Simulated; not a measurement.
# La3InO, HSE06: a self-consistent calculation at fixed positions

Program: an electronic-structure code (development build), plane waves with its own PAW datasets. The cell is a known structure type with other elements put in, at an estimated volume. It was generated, and needn't be a real material.

## Input

Lengths are in Å, energies in eV and positions fractional. Keys for the starting density, mixing and convergence are left out.

```yaml
crystal:
  lattice:
    - [4.999062, 0.0, 0.0]
    - [0.0, 4.999062, 0.0]
    - [0.0, 0.0, 4.999062]
  atoms:
    - { symbol: La, position: [0.0, 0.5, 0.5] }
    - { symbol: La, position: [0.5, 0.0, 0.5] }
    - { symbol: La, position: [0.5, 0.5, 0.0] }
    - { symbol: In, position: [0.0, 0.0, 0.0] }
    - { symbol: O, position: [0.5, 0.5, 0.5] }
kpoints:
  mp_grid: { grid: [2, 2, 2], shift: [0, 0, 0] }
magnetization:
  spin_polarized: false
scf:
  occupations: { method: cold, width: 0.0197 }
hamiltonian:
  pseudopotentials: { kind: paw }
  xc: hse06
basis:
  ecutwfc: 420
```

## Result

The hybrid ran on the mesh above. Its free energy and density were then corrected to a 4×4×4 mesh, by adding the change that a PBE run showed between the two meshes.

- Free energy: -24937.5618 eV per cell, -4987.5124 eV per atom (its zero depends on the PAW datasets)
- Valence electrons: 52
- k-points at the start of the run: 4
- Spin: not polarised

Electrons near each atom are the smooth valence density's integral over a sphere (radii in Å: La 1.40, In 1.40, O 0.95). The spheres may overlap, only waves up to 11 Å⁻¹ are summed, and the values aren't ionic charges.

| Atom | Electrons |
|---|---|
| La 1 | 8.29 |
| La 2 | 8.29 |
| La 3 | 8.29 |
| In 4 | 11.52 |
| O 5 | 5.73 |

Long-wave Fourier components of the smooth valence density, as its integral over the cell times exp(-iG·r), in electrons:

| h k l | d, Å | Re | Im |
|---|---|---|---|
| 0 0 1 | 4.999 | -2.17 | 0.00 |
| 0 1 0 | 4.999 | -2.17 | 0.00 |
| 1 0 0 | 4.999 | -2.17 | 0.00 |
| 0 1 1 | 3.535 | 8.46 | 0.00 |
| 0 1 -1 | 3.535 | 8.46 | 0.00 |
| 1 0 1 | 3.535 | 8.46 | 0.00 |
| 1 0 -1 | 3.535 | 8.46 | 0.00 |
| 1 1 0 | 3.535 | 8.46 | 0.00 |
| 1 -1 0 | 3.535 | 8.46 | 0.00 |
| 1 1 1 | 2.886 | 13.9 | 0.00 |
| 1 1 -1 | 2.886 | 13.9 | 0.00 |
| 1 -1 1 | 2.886 | 13.9 | 0.00 |
| 1 -1 -1 | 2.886 | 13.9 | 0.00 |
| 0 0 2 | 2.499 | 18.4 | 0.00 |

This state isn't known to be the ground state.
